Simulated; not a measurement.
# Rb4I3AgO12, a composed functional: a self-consistent calculation at fixed positions

Program: an electronic-structure code (development build), plane waves with its own PAW datasets. The cell is a crystal's, with a point defect. It was generated, and needn't be a real material.

## Input

Lengths are in Å, energies in eV and positions fractional. Keys for the starting density, mixing and convergence are left out.

```yaml
crystal:
  lattice:
    - [4.644349, 4.343551, -4.784282]
    - [-4.623426, 4.399846, 4.861499]
    - [4.528328, 0.04907, 4.71733]
  atoms:
    - { symbol: Rb, position: [0.998073, 0.017318, 0.008492] }
    - { symbol: Rb, position: [0.495897, 0.505528, 0.01645] }
    - { symbol: Rb, position: [0.74127, 0.251703, 0.48261] }
    - { symbol: Rb, position: [0.253582, 0.744889, 0.53039] }
    - { symbol: I, position: [0.222224, 0.240988, 0.480592] }
    - { symbol: I, position: [0.745286, 0.745272, 0.51511] }
    - { symbol: I, position: [0.520902, 0.981224, 0.021105] }
    - { symbol: Ag, position: [0.018825, 0.520513, 0.973992] }
    - { symbol: O, position: [0.345794, 0.108768, 0.220055] }
    - { symbol: O, position: [0.858259, 0.622206, 0.224693] }
    - { symbol: O, position: [0.134618, 0.380748, 0.724481] }
    - { symbol: O, position: [0.640301, 0.877522, 0.74512] }
    - { symbol: O, position: [0.371303, 0.116047, 0.724057] }
    - { symbol: O, position: [0.858827, 0.63844, 0.781715] }
    - { symbol: O, position: [0.148894, 0.385019, 0.217723] }
    - { symbol: O, position: [0.60772, 0.861967, 0.237863] }
    - { symbol: O, position: [0.986666, 0.002063, 0.520719] }
    - { symbol: O, position: [0.478747, 0.503761, 0.532042] }
    - { symbol: O, position: [0.769391, 0.255606, 0.97173] }
    - { symbol: O, position: [0.254385, 0.782942, 0.97435] }
kpoints:
  mp_grid: { grid: [3, 3, 3], shift: [0.5, 0.0, 0.5] }
magnetization:
  spin_polarized: false
scf:
  occupations: { method: methfessel_paxton, width: 0.0218 }
  lower_state_search: "off"
hamiltonian:
  pseudopotentials: { kind: paw }
  xc: { exchange: { slater: 0.51, rpw86: 0.49 }, correlation: pbesol }
basis:
  ecutwfc: 420
```

## Result

- Free energy: -49438.3987 eV per cell, -2471.9199 eV per atom (its zero depends on the PAW datasets)
- Energy extrapolated to zero smearing: -49438.3985 eV per cell
- Valence electrons: 178
- k-points at the start of the run: 14
- Spin: not polarised

Electrons near each atom are the smooth valence density's integral over a sphere (radii in Å: Rb 1.40, I 1.40, Ag 1.40, O 0.95). The spheres may overlap, only waves up to 11 Å⁻¹ are summed, and the values aren't ionic charges.

| Atom | Electrons |
|---|---|
| Rb 1 | 7.44 |
| Rb 2 | 7.45 |
| Rb 3 | 7.43 |
| Rb 4 | 7.45 |
| I 5 | 14.72 |
| I 6 | 14.70 |
| I 7 | 14.89 |
| Ag 8 | 17.78 |
| O 9 | 5.35 |
| O 10 | 5.30 |
| O 11 | 5.37 |
| O 12 | 5.42 |
| O 13 | 5.32 |
| O 14 | 5.38 |
| O 15 | 5.39 |
| O 16 | 5.56 |
| O 17 | 5.53 |
| O 18 | 5.43 |
| O 19 | 5.36 |
| O 20 | 5.45 |

Long-wave Fourier components of the smooth valence density, as its integral over the cell times exp(-iG·r), in electrons:

| h k l | d, Å | Re | Im |
|---|---|---|---|
| 0 1 0 | 7.344 | -1.17 | 4.95 |
| 1 0 0 | 7.289 | 3.70 | -1.22 |
| 1 -1 0 | 6.683 | 0.69 | 7.38 |
| 0 0 1 | 6.533 | 5.21 | 3.80 |
| 0 1 1 | 4.968 | -7.44 | 0.76 |
| 1 0 -1 | 4.888 | 4.73 | -3.52 |
| 1 0 1 | 4.843 | 0.78 | 5.35 |
| 0 1 -1 | 4.799 | 1.46 | 7.81 |
| 1 -1 -1 | 4.769 | -49.5 | 1.89 |
| 1 -1 1 | 4.580 | -48.5 | -3.29 |
| 1 1 0 | 4.371 | -48.7 | -2.56 |
| 1 -2 0 | 3.983 | -0.23 | 4.08 |
| 2 -1 0 | 3.956 | 0.66 | -2.63 |
| 0 2 0 | 3.672 | 3.56 | -2.49 |

This state isn't known to be the ground state.
